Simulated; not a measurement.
# Bi2O4ISm, PBE +U: a self-consistent calculation at fixed positions

Program: an electronic-structure code (development build), plane waves with its own PAW datasets. The cell is strained, with displaced atoms. It was generated, and needn't be a real material.

## Input

Lengths are in Å, energies in eV and positions fractional. Keys for the starting density, mixing and convergence are left out.

```yaml
crystal:
  lattice:
    - [3.874393, -0.006884, -0.010428]
    - [-0.006884, 3.852051, -0.041812]
    - [-0.025409, -0.101878, 9.687595]
  atoms:
    - { symbol: Bi, position: [0.508768, 0.4991, 0.748566] }
    - { symbol: Bi, position: [0.522961, 0.497496, 0.283462] }
    - { symbol: O, position: [0.501592, 0.075634, 0.851573] }
    - { symbol: O, position: [0.017913, 0.468696, 0.850367] }
    - { symbol: O, position: [0.530345, 0.957301, 0.135487] }
    - { symbol: O, position: [0.970166, 0.484996, 0.138419] }
    - { symbol: I, position: [0.983917, 0.013208, 0.480717] }
    - { symbol: Sm, position: [0.026252, 0.065488, 0.019031] }
kpoints:
  mp_grid: { grid: [5, 5, 2], shift: [0.0, 0.0, 0.5] }
magnetization:
  spin_polarized: true
scf:
  occupations: { method: methfessel_paxton, width: 0.0417 }
hamiltonian:
  pseudopotentials: { kind: paw }
  xc: pbe
  hubbard:
    projectors: all-electron-ortho-atomic
    sites: [{ species: Sm, l: f, u_eff: 3.63 }]
basis:
  ecutwfc: 420
```

## Result

- Free energy: -42821.6214 eV per cell, -5352.7027 eV per atom (its zero depends on the PAW datasets)
- Energy extrapolated to zero smearing: -42821.6214 eV per cell
- Valence electrons: 87
- k-points at the start of the run: 25
- Spin: collinear
- Total spin moment of the cell: about 5.0 μB

Electrons near each atom are the smooth valence density's integral over a sphere (radii in Å: Bi 1.40, O 0.95, I 1.40, Sm 1.40). The spheres may overlap, only waves up to 11 Å⁻¹ are summed, and the values aren't ionic charges. The spin moments are the program's own, from other spheres that don't overlap.

| Atom | Electrons | Spin moment, μB |
|---|---|---|
| Bi 1 | 13.03 | 0.00 |
| Bi 2 | 12.63 | 0.00 |
| O 3 | 5.77 | -0.01 |
| O 4 | 5.72 | -0.02 |
| O 5 | 5.67 | -0.02 |
| O 6 | 5.75 | -0.03 |
| I 7 | 15.14 | 0.00 |
| Sm 8 | 14.00 | 4.70 |

Eigenvalues of the Hubbard occupation matrices (spin up; spin down):

- Sm 8 4f: 0.04 0.06 1.00 1.00 1.00 1.00 1.00; 0.01 0.01 0.01 0.01 0.01 0.02 0.03

Long-wave Fourier components of the smooth valence density, as its integral over the cell times exp(-iG·r), in electrons:

| h k l | d, Å | Re | Im |
|---|---|---|---|
| 0 0 1 | 9.686 | 10.5 | -2.81 |
| 0 0 2 | 4.843 | -1.32 | 4.38 |
| 1 0 0 | 3.874 | 3.26 | 2.82 |
| 0 1 0 | 3.851 | 1.85 | -7.89 |
| 0 1 -1 | 3.605 | -2.92 | -1.45 |
| 1 0 -1 | 3.604 | -2.09 | 0.77 |
| 1 0 1 | 3.591 | 2.98 | -5.15 |
| 0 1 1 | 3.553 | 2.08 | -7.31 |
| 0 0 3 | 3.229 | -13.1 | -10.7 |
| 0 1 -2 | 3.046 | 30.2 | -0.59 |
| 1 0 -2 | 3.033 | 32.0 | 0.62 |
| 1 0 2 | 3.017 | 34.1 | -4.53 |
| 0 1 2 | 2.983 | 35.8 | -5.89 |
| 1 -1 0 | 2.736 | 14.9 | 2.98 |

This state isn't known to be the ground state. An open f shell has many self-consistent states, and a run often ends in a higher one.
